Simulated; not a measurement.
# O6Ag2Ba2, a composed functional: a self-consistent calculation at fixed positions

Program: an electronic-structure code (development build), plane waves with its own PAW datasets. The cell is a known structure type with other elements put in, then strained and with its atoms displaced. It was generated, and needn't be a real material.

## Input

Lengths are in Å, energies in eV and positions fractional. Keys for the starting density, mixing and convergence are left out.

```yaml
crystal:
  lattice:
    - [3.040708, 5.146013, -0.015192]
    - [-3.000688, 5.122907, 0.01141]
    - [-0.022394, -0.001838, 5.029139]
  atoms:
    - { symbol: O, position: [0.30027, 0.848173, 0.486369] }
    - { symbol: O, position: [0.832025, 0.848048, 0.500735] }
    - { symbol: O, position: [0.847233, 0.302327, 0.506401] }
    - { symbol: Ag, position: [0.008815, 0.003833, 0.251328] }
    - { symbol: Ag, position: [0.993565, 0.01337, 0.755284] }
    - { symbol: Ba, position: [0.345157, 0.313561, 0.502121] }
    - { symbol: Ba, position: [0.680241, 0.6577, 0.997549] }
    - { symbol: O, position: [0.705947, 0.153218, 0.994133] }
    - { symbol: O, position: [0.152046, 0.146711, 0.994406] }
    - { symbol: O, position: [0.149312, 0.712797, 0.001744] }
kpoints:
  mp_grid: { grid: [4, 4, 4], shift: [0.0, 0.5, 0.0] }
magnetization:
  spin_polarized: false
scf:
  occupations: { method: fermi_dirac }
  lower_state_search: "off"
hamiltonian:
  pseudopotentials: { kind: paw }
  xc: { exchange: r2scan, correlation: pbe }
basis:
  ecutwfc: 500
```

## Result

- Free energy: -30540.4745 eV per cell, -3054.0474 eV per atom (its zero depends on the PAW datasets)
- Energy extrapolated to zero smearing: -30540.3176 eV per cell
- Valence electrons: 94
- k-points at the start of the run: 32
- Spin: not polarised

Electrons near each atom are the smooth valence density's integral over a sphere (radii in Å: O 0.95, Ag 1.40, Ba 1.40). The spheres may overlap, only waves up to 11 Å⁻¹ are summed, and the values aren't ionic charges.

| Atom | Electrons |
|---|---|
| O 1 | 5.65 |
| O 2 | 5.59 |
| O 3 | 5.67 |
| Ag 4 | 19.11 |
| Ag 5 | 19.15 |
| Ba 6 | 7.29 |
| Ba 7 | 7.29 |
| O 8 | 5.68 |
| O 9 | 5.71 |
| O 10 | 5.66 |

Long-wave Fourier components of the smooth valence density, as its integral over the cell times exp(-iG·r), in electrons:

| h k l | d, Å | Re | Im |
|---|---|---|---|
| 1 0 0 | 5.224 | 34.9 | 0.75 |
| 0 1 0 | 5.189 | 35.9 | -2.03 |
| 1 1 0 | 5.134 | 34.7 | -2.71 |
| 0 0 1 | 5.029 | 0.37 | 0.29 |
| 1 0 -1 | 3.638 | 3.67 | 0.72 |
| 0 1 1 | 3.625 | 1.85 | 1.12 |
| 1 0 1 | 3.609 | -0.35 | 1.10 |
| 0 1 -1 | 3.598 | -1.53 | 1.48 |
| 1 1 -1 | 3.594 | 2.16 | -1.10 |
| 1 1 1 | 3.591 | 0.91 | -1.46 |
| 1 -1 0 | 3.021 | 23.4 | -0.07 |
| 2 1 0 | 2.988 | 23.0 | -3.06 |
| 1 2 0 | 2.968 | 23.0 | -2.44 |
| 2 0 0 | 2.612 | 6.81 | -0.07 |

This state isn't known to be the ground state.
